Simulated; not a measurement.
# NH7O2, PBE: a self-consistent calculation at fixed positions

Program: an electronic-structure code (development build), plane waves with its own PAW datasets. The cell is a known structure type with other elements put in, then strained and with its atoms displaced. It was generated, and needn't be a real material.

## Input

Lengths are in Å, energies in eV and positions fractional. Keys for the starting density, mixing and convergence are left out.

```yaml
crystal:
  lattice:
    - [0.78479, 2.853445, 2.401728]
    - [2.246098, -2.976333, 2.453502]
    - [2.873328, 3.001239, -2.297147]
  atoms:
    - { symbol: "N", position: [0.466247, 0.039457, 0.933809] }
    - { symbol: H, position: [0.881256, 0.752574, 0.407136] }
    - { symbol: H, position: [0.596758, 0.734307, 0.68909] }
    - { symbol: O, position: [0.896931, 0.546262, 0.14975] }
    - { symbol: O, position: [0.057121, 0.016253, 0.476367] }
    - { symbol: H, position: [0.399649, 0.584445, 0.593922] }
    - { symbol: H, position: [0.734863, 0.599916, 0.763891] }
    - { symbol: H, position: [0.342747, 0.99773, 0.124156] }
    - { symbol: H, position: [0.269886, 0.123161, 0.860807] }
    - { symbol: H, position: [0.671771, 0.186573, 0.97087] }
kpoints:
  mp_grid: { grid: [5, 5, 4], shift: [0.5, 0.5, 0.5] }
magnetization:
  spin_polarized: false
scf:
  occupations: { method: fermi_dirac }
  lower_state_search: "off"
hamiltonian:
  pseudopotentials: { kind: paw }
  xc: pbe
basis:
  ecutwfc: 420
```

## Result

- Free energy: -1620.3654 eV per cell, -162.0365 eV per atom (its zero depends on the PAW datasets)
- Energy extrapolated to zero smearing: -1620.2931 eV per cell
- Valence electrons: 24
- k-points at the start of the run: 50
- Spin: not polarised

Electrons near each atom are the smooth valence density's integral over a sphere (radii in Å: N 1.02, H 0.66, O 0.95). The spheres may overlap, only waves up to 11 Å⁻¹ are summed, and the values aren't ionic charges.

| Atom | Electrons |
|---|---|
| N 1 | 5.49 |
| H 2 | 0.76 |
| H 3 | 0.72 |
| O 4 | 5.42 |
| O 5 | 5.40 |
| H 6 | 0.49 |
| H 7 | 0.48 |
| H 8 | 1.05 |
| H 9 | 0.88 |
| H 10 | 0.97 |

Long-wave Fourier components of the smooth valence density, as its integral over the cell times exp(-iG·r), in electrons:

| h k l | d, Å | Re | Im |
|---|---|---|---|
| 0 0 1 | 4.188 | 1.92 | -1.80 |
| 0 1 0 | 4.113 | 4.39 | 0.94 |
| 0 1 -1 | 3.744 | -3.85 | -5.09 |
| 1 0 0 | 3.635 | 3.23 | 0.88 |
| 1 0 1 | 3.267 | -3.87 | -3.80 |
| 1 -1 1 | 2.917 | -12.3 | -2.06 |
| 1 1 0 | 2.825 | -4.12 | -4.15 |
| 1 -1 0 | 2.632 | -0.57 | -6.24 |
| 0 1 1 | 2.493 | -1.49 | 1.94 |
| 1 0 -1 | 2.413 | -5.89 | 6.39 |
| 1 1 -1 | 2.380 | -7.41 | -0.37 |
| 1 1 1 | 2.306 | -8.29 | 1.82 |
| 0 1 -2 | 2.250 | 4.22 | -7.82 |
| 0 2 -1 | 2.215 | 0.89 | 0.34 |

This state isn't known to be the ground state.
